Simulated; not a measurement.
# Pr2O4, r2SCAN with spin-orbit coupling: a self-consistent calculation at fixed positions

Program: an electronic-structure code (development build), plane waves with its own PAW datasets. The cell is a known structure type with other elements put in, at an estimated volume. It was generated, and needn't be a real material.

## Input

Lengths are in Å, energies in eV and positions fractional. Keys for the starting density, mixing and convergence are left out.

```yaml
crystal:
  lattice:
    - [2.874131, 2.874131, 5.748262]
    - [5.748262, 2.874131, 2.874131]
    - [2.874131, 5.748262, 2.874131]
  atoms:
    - { symbol: Pr, position: [0.0, 0.0, 0.0], spin: 2, spin_axis: [0.40825, 0.40825, 0.8165] }
    - { symbol: Pr, position: [0.5, 0.5, 0.5], spin: 2, spin_axis: [0.40825, 0.40825, 0.8165] }
    - { symbol: O, position: [0.125, 0.125, 0.125] }
    - { symbol: O, position: [0.625, 0.625, 0.625] }
    - { symbol: O, position: [0.375, 0.375, 0.375] }
    - { symbol: O, position: [0.875, 0.875, 0.875] }
kpoints:
  mp_grid: { grid: [5, 5, 5], shift: [0.0, 0.0, 0.0] }
magnetization:
  noncollinear: true
  spin_orbit: true
scf:
  occupations: { method: fermi_dirac }
hamiltonian:
  pseudopotentials: { kind: paw_fr }
  xc: r2scan
basis:
  ecutwfc: 500
```

## Result

- Free energy: -16149.7606 eV per cell, -2691.6268 eV per atom (its zero depends on the PAW datasets)
- Energy extrapolated to zero smearing: -16149.6861 eV per cell
- Valence electrons: 50
- k-points at the start of the run: 39
- Spin: spinor wavefunctions
- Total spin moment of the cell: about (0.8, 0.8, 1.6) μB

Electrons near each atom are the smooth valence density's integral over a sphere (radii in Å: Pr 1.40, O 0.95). The spheres may overlap, only waves up to 11 Å⁻¹ are summed, and the values aren't ionic charges. The spin moments are the program's own, under a smooth weight round each atom that overlaps its neighbours', so an atom can show some of a neighbour's spin and they needn't add up to the total.

| Atom | Electrons | Spin moment (x, y, z), μB |
|---|---|---|
| Pr 1 | 10.21 | 0.57, 0.57, 1.15 |
| Pr 2 | 10.21 | 0.57, 0.57, 1.15 |
| O 3 | 5.59 | -0.10, -0.10, -0.20 |
| O 4 | 5.59 | -0.10, -0.10, -0.20 |
| O 5 | 5.59 | -0.10, -0.10, -0.20 |
| O 6 | 5.59 | -0.10, -0.10, -0.20 |

Long-wave Fourier components of the smooth valence density, as its integral over the cell times exp(-iG·r), in electrons:

| h k l | d, Å | Re | Im |
|---|---|---|---|
| 1 0 1 | 3.319 | 12.6 | 0.00 |
| 2 2 2 | 3.319 | 12.6 | 0.00 |
| 0 1 1 | 3.319 | 12.6 | 0.00 |
| 1 1 0 | 3.319 | 12.6 | 0.00 |
| 1 1 2 | 2.874 | -7.30 | 0.00 |
| 1 2 1 | 2.874 | -7.30 | 0.00 |
| 2 1 1 | 2.874 | -7.28 | 0.00 |
| 3 3 2 | 2.032 | 17.2 | 0.00 |
| 0 1 -1 | 2.032 | 17.3 | 0.00 |
| 3 2 3 | 2.032 | 17.2 | 0.00 |
| 1 0 -1 | 2.032 | 17.2 | 0.00 |
| 1 -1 0 | 2.032 | 17.2 | 0.00 |
| 2 3 3 | 2.032 | 17.3 | 0.00 |
| 2 1 3 | 1.733 | 2.71 | 0.00 |

This state isn't known to be the ground state. An open f shell has many self-consistent states, and a run often ends in a higher one.
